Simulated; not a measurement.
# Ga17N18, r2SCAN: a self-consistent calculation at fixed positions

Program: an electronic-structure code (development build), plane waves with its own PAW datasets. The cell is a crystal's, with a point defect. It was generated, and needn't be a real material.

## Input

Lengths are in Å, energies in eV and positions fractional. Keys for the starting density, mixing and convergence are left out.

```yaml
crystal:
  lattice:
    - [9.62174389, 0.0, 0.0]
    - [-4.81087195, 8.33267464, 0.0]
    - [0.0, 0.0, 5.17970546]
  atoms:
    - { symbol: Ga, position: [0.111111111, 0.222222222, 0.0] }
    - { symbol: Ga, position: [0.111111111, 0.555555556, 0.0] }
    - { symbol: Ga, position: [0.444444444, 0.888888889, 0.0] }
    - { symbol: Ga, position: [0.444444444, 0.222222222, 0.0] }
    - { symbol: Ga, position: [0.444444444, 0.555555556, 0.0] }
    - { symbol: Ga, position: [0.777777778, 0.888888889, 0.0] }
    - { symbol: Ga, position: [0.777777778, 0.222222222, 0.0] }
    - { symbol: Ga, position: [0.777777778, 0.555555556, 0.0] }
    - { symbol: Ga, position: [0.222222222, 0.777777778, 0.5] }
    - { symbol: Ga, position: [0.222222222, 0.111111111, 0.5] }
    - { symbol: Ga, position: [0.222222222, 0.444444444, 0.5] }
    - { symbol: Ga, position: [0.555555556, 0.777777778, 0.5] }
    - { symbol: Ga, position: [0.555555556, 0.111111111, 0.5] }
    - { symbol: Ga, position: [0.555555556, 0.444444444, 0.5] }
    - { symbol: Ga, position: [0.888888889, 0.777777778, 0.5] }
    - { symbol: Ga, position: [0.888888889, 0.111111111, 0.5] }
    - { symbol: Ga, position: [0.888888889, 0.444444444, 0.5] }
    - { symbol: "N", position: [0.111111111, 0.888888889, 0.379], spin: 0.5 }
    - { symbol: "N", position: [0.111111111, 0.222222222, 0.379] }
    - { symbol: "N", position: [0.111111111, 0.555555556, 0.379] }
    - { symbol: "N", position: [0.444444444, 0.888888889, 0.379] }
    - { symbol: "N", position: [0.444444444, 0.222222222, 0.379] }
    - { symbol: "N", position: [0.444444444, 0.555555556, 0.379] }
    - { symbol: "N", position: [0.777777778, 0.888888889, 0.379] }
    - { symbol: "N", position: [0.777777778, 0.222222222, 0.379] }
    - { symbol: "N", position: [0.777777778, 0.555555556, 0.379] }
    - { symbol: "N", position: [0.222222222, 0.777777778, 0.879], spin: 0.5 }
    - { symbol: "N", position: [0.222222222, 0.111111111, 0.879], spin: 0.5 }
    - { symbol: "N", position: [0.222222222, 0.444444444, 0.879] }
    - { symbol: "N", position: [0.555555556, 0.777777778, 0.879] }
    - { symbol: "N", position: [0.555555556, 0.111111111, 0.879] }
    - { symbol: "N", position: [0.555555556, 0.444444444, 0.879] }
    - { symbol: "N", position: [0.888888889, 0.777777778, 0.879], spin: 0.5 }
    - { symbol: "N", position: [0.888888889, 0.111111111, 0.879] }
    - { symbol: "N", position: [0.888888889, 0.444444444, 0.879] }
kpoints:
  mp_grid: { grid: [2, 2, 4], shift: [0.0, 0.0, 0.5] }
magnetization:
  spin_polarized: true
scf:
  occupations: { method: gaussian, width: 0.0124 }
hamiltonian:
  pseudopotentials: { kind: paw }
  xc: r2scan
basis:
  ecutwfc: 500
total_charge: -1
```

## Result

- Free energy: -71367.4062 eV per cell, -2039.0687 eV per atom (its zero depends on the PAW datasets)
- Energy extrapolated to zero smearing: -71367.4056 eV per cell
- Valence electrons: 312
- k-points at the start of the run: 4
- Spin: collinear

Electrons near each atom are the smooth valence density's integral over a sphere (radii in Å: Ga 1.40, N 1.02). The spheres may overlap, only waves up to 11 Å⁻¹ are summed, and the values aren't ionic charges. The spin moments are the program's own, from other spheres that don't overlap.

| Atom | Electrons | Spin moment, μB |
|---|---|---|
| Ga 1 | 12.93 | 0.00 |
| Ga 2 | 12.93 | 0.00 |
| Ga 3 | 12.93 | 0.00 |
| Ga 4 | 12.93 | 0.00 |
| Ga 5 | 12.92 | 0.00 |
| Ga 6 | 12.93 | 0.00 |
| Ga 7 | 12.94 | 0.00 |
| Ga 8 | 12.93 | 0.00 |
| Ga 9 | 12.91 | 0.00 |
| Ga 10 | 12.91 | 0.00 |
| Ga 11 | 12.95 | 0.00 |
| Ga 12 | 12.95 | 0.00 |
| Ga 13 | 12.94 | 0.00 |
| Ga 14 | 12.95 | 0.00 |
| Ga 15 | 12.91 | 0.00 |
| Ga 16 | 12.94 | 0.00 |
| Ga 17 | 12.94 | 0.00 |
| N 18 | 4.77 | 0.59 |
| N 19 | 5.04 | 0.00 |
| N 20 | 5.04 | 0.00 |
| N 21 | 5.04 | 0.00 |
| N 22 | 5.04 | 0.00 |
| N 23 | 5.04 | 0.00 |
| N 24 | 5.04 | 0.00 |
| N 25 | 5.04 | 0.00 |
| N 26 | 5.04 | 0.00 |
| N 27 | 4.83 | 0.31 |
| N 28 | 4.83 | 0.31 |
| N 29 | 5.03 | 0.04 |
| N 30 | 5.03 | 0.04 |
| N 31 | 5.04 | 0.00 |
| N 32 | 5.03 | 0.04 |
| N 33 | 4.83 | 0.31 |
| N 34 | 5.04 | 0.00 |
| N 35 | 5.04 | 0.00 |

Long-wave Fourier components of the smooth valence density, as its integral over the cell times exp(-iG·r), in electrons:

| h k l | d, Å | Re | Im |
|---|---|---|---|
| 1 0 0 | 8.333 | -9.24 | 7.75 |
| 0 1 0 | 8.333 | -9.24 | -7.75 |
| 1 -1 0 | 8.333 | -2.09 | 11.9 |
| 0 0 1 | 5.180 | -10.9 | 0.12 |
| 2 -1 0 | 4.811 | 5.45 | 9.44 |
| 1 1 0 | 4.811 | -10.9 | 0.00 |
| 1 -2 0 | 4.811 | 5.45 | 9.44 |
| 1 0 1 | 4.399 | -7.95 | 6.75 |
| 1 0 -1 | 4.399 | -8.04 | 6.68 |
| 1 -1 1 | 4.399 | -1.76 | 10.3 |
| 1 -1 -1 | 4.399 | -1.87 | 10.3 |
| 0 1 1 | 4.399 | -8.04 | -6.68 |
| 0 1 -1 | 4.399 | -7.95 | -6.75 |
| 2 0 0 | 4.166 | -1.86 | 10.2 |

This state isn't known to be the ground state.
